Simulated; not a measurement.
# Te4Th2I4, a composed functional: a self-consistent calculation at fixed positions

Program: an electronic-structure code (development build), plane waves with its own PAW datasets. The cell matches entry 1526370 of the Crystallography Open Database, at 1.011 times its volume per atom.

## Input

Lengths are in Å, energies in eV and positions fractional. Keys for the starting density, mixing and convergence are left out.

```yaml
crystal:
  lattice:
    - [7.670268, 0.0, 0.0]
    - [3.835134, -7.194514, 0.0]
    - [2.813439, 0.0, -7.227285]
  atoms:
    - { symbol: Te, position: [0.1343, 0.0, 0.6549] }
    - { symbol: Te, position: [0.8657, 0.0, 0.3451] }
    - { symbol: Th, position: [0.1415, 0.717, 0.0] }
    - { symbol: Th, position: [0.8585, 0.283, 0.0] }
    - { symbol: Te, position: [0.6537, 0.0, 0.125] }
    - { symbol: Te, position: [0.3463, 0.0, 0.875] }
    - { symbol: I, position: [0.4366, 0.5846, 0.2549] }
    - { symbol: I, position: [0.9788, 0.5846, 0.7451] }
    - { symbol: I, position: [0.5634, 0.4154, 0.7451] }
    - { symbol: I, position: [0.0212, 0.4154, 0.2549] }
kpoints:
  mp_grid: { grid: [2, 2, 2], shift: [0, 0, 0] }
magnetization:
  spin_polarized: false
scf:
  occupations: { method: fermi_dirac }
hamiltonian:
  pseudopotentials: { kind: paw }
  xc:
    exchange: pbe
    correlation: pbe
    exx: { coeff: 0.243, omega: 0.185 }
basis:
  ecutwfc: 420
```

## Result

The hybrid ran on the mesh above. Its free energy and density were then corrected to a 3×3×3 mesh, by adding the change that a PBE run showed between the two meshes.

- Free energy: -84489.9452 eV per cell, -8448.9945 eV per atom (its zero depends on the PAW datasets)
- Valence electrons: 156
- k-points at the start of the run: 6
- Spin: not polarised

Electrons near each atom are the smooth valence density's integral over a sphere (radii in Å: Te 1.40, Th 1.40, I 1.40). The spheres may overlap, only waves up to 11 Å⁻¹ are summed, and the values aren't ionic charges.

| Atom | Electrons |
|---|---|
| Te 1 | 14.12 |
| Te 2 | 14.12 |
| Th 3 | 8.40 |
| Th 4 | 8.40 |
| Te 5 | 14.12 |
| Te 6 | 14.12 |
| I 7 | 15.15 |
| I 8 | 15.15 |
| I 9 | 15.15 |
| I 10 | 15.15 |

Long-wave Fourier components of the smooth valence density, as its integral over the cell times exp(-iG·r), in electrons:

| h k l | d, Å | Re | Im |
|---|---|---|---|
| 0 0 1 | 7.227 | 21.2 | 0.00 |
| 0 1 0 | 7.194 | 0.64 | 0.00 |
| 1 0 0 | 6.402 | 15.9 | 0.00 |
| 1 1 0 | 6.402 | 15.9 | 0.00 |
| 1 0 1 | 5.822 | 7.00 | 0.00 |
| 1 1 1 | 5.822 | 7.00 | 0.00 |
| 0 1 1 | 5.099 | 2.22 | 0.00 |
| 0 1 -1 | 5.099 | 2.22 | 0.00 |
| 1 0 -1 | 4.167 | -25.4 | 0.00 |
| 1 1 -1 | 4.167 | -25.4 | 0.00 |
| 1 2 0 | 3.983 | -12.7 | 0.00 |
| 1 -1 0 | 3.983 | -12.7 | 0.00 |
| 1 2 1 | 3.831 | 34.2 | 0.00 |
| 1 -1 1 | 3.831 | 34.2 | 0.00 |

This state isn't known to be the ground state.
